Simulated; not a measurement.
# ErOs, PBE: a self-consistent calculation at fixed positions

Program: an electronic-structure code (development build), plane waves with its own PAW datasets. The cell is disordered. It was generated, and needn't be a real material.

## Input

Lengths are in Å, energies in eV and positions fractional. Keys for the starting density, mixing and convergence are left out.

```yaml
crystal:
  lattice:
    - [3.07647, -0.363726, -0.461979]
    - [0.541692, 3.787727, 0.070152]
    - [-0.150486, 0.646434, 3.841558]
  atoms:
    - { symbol: Er, position: [0.468397, 0.70506, 0.037921] }
    - { symbol: Os, position: [0.879522, 0.268299, 0.676014] }
kpoints:
  mp_grid: { grid: [6, 5, 5], shift: [0.0, 0.5, 0.5] }
magnetization:
  spin_polarized: false
scf:
  occupations: { method: cold, width: 0.0999 }
  lower_state_search: "off"
hamiltonian:
  pseudopotentials: { kind: paw }
  xc: pbe
basis:
  ecutwfc: 420
```

## Result

- Free energy: -23468.9062 eV per cell, -11734.4531 eV per atom (its zero depends on the PAW datasets)
- Energy extrapolated to zero smearing: -23468.9217 eV per cell
- Valence electrons: 38
- k-points at the start of the run: 76
- Spin: not polarised

Electrons near each atom are the smooth valence density's integral over a sphere (radii in Å: Er 1.40, Os 1.40). The spheres may overlap, only waves up to 11 Å⁻¹ are summed, and the values aren't ionic charges.

| Atom | Electrons |
|---|---|
| Er 1 | 20.24 |
| Os 2 | 14.67 |

Long-wave Fourier components of the smooth valence density, as its integral over the cell times exp(-iG·r), in electrons:

| h k l | d, Å | Re | Im |
|---|---|---|---|
| 0 1 0 | 3.760 | -5.90 | 4.85 |
| 0 0 1 | 3.752 | 11.1 | 6.02 |
| 1 0 0 | 3.062 | -7.71 | 3.46 |
| 0 1 1 | 2.942 | 7.69 | 17.3 |
| 1 0 -1 | 2.661 | -9.79 | -13.2 |
| 1 1 0 | 2.446 | 10.0 | -16.7 |
| 0 1 -1 | 2.440 | -12.0 | 14.6 |
| 1 -1 0 | 2.308 | -3.94 | 15.9 |
| 1 -1 -1 | 2.259 | 3.96 | 14.0 |
| 1 0 1 | 2.161 | -16.6 | 2.47 |
| 1 1 -1 | 2.095 | 1.67 | -9.06 |
| 1 1 1 | 2.006 | 4.70 | -5.38 |
| 0 2 0 | 1.880 | -12.3 | -4.03 |
| 0 0 2 | 1.876 | 5.69 | -7.85 |

This state isn't known to be the ground state.
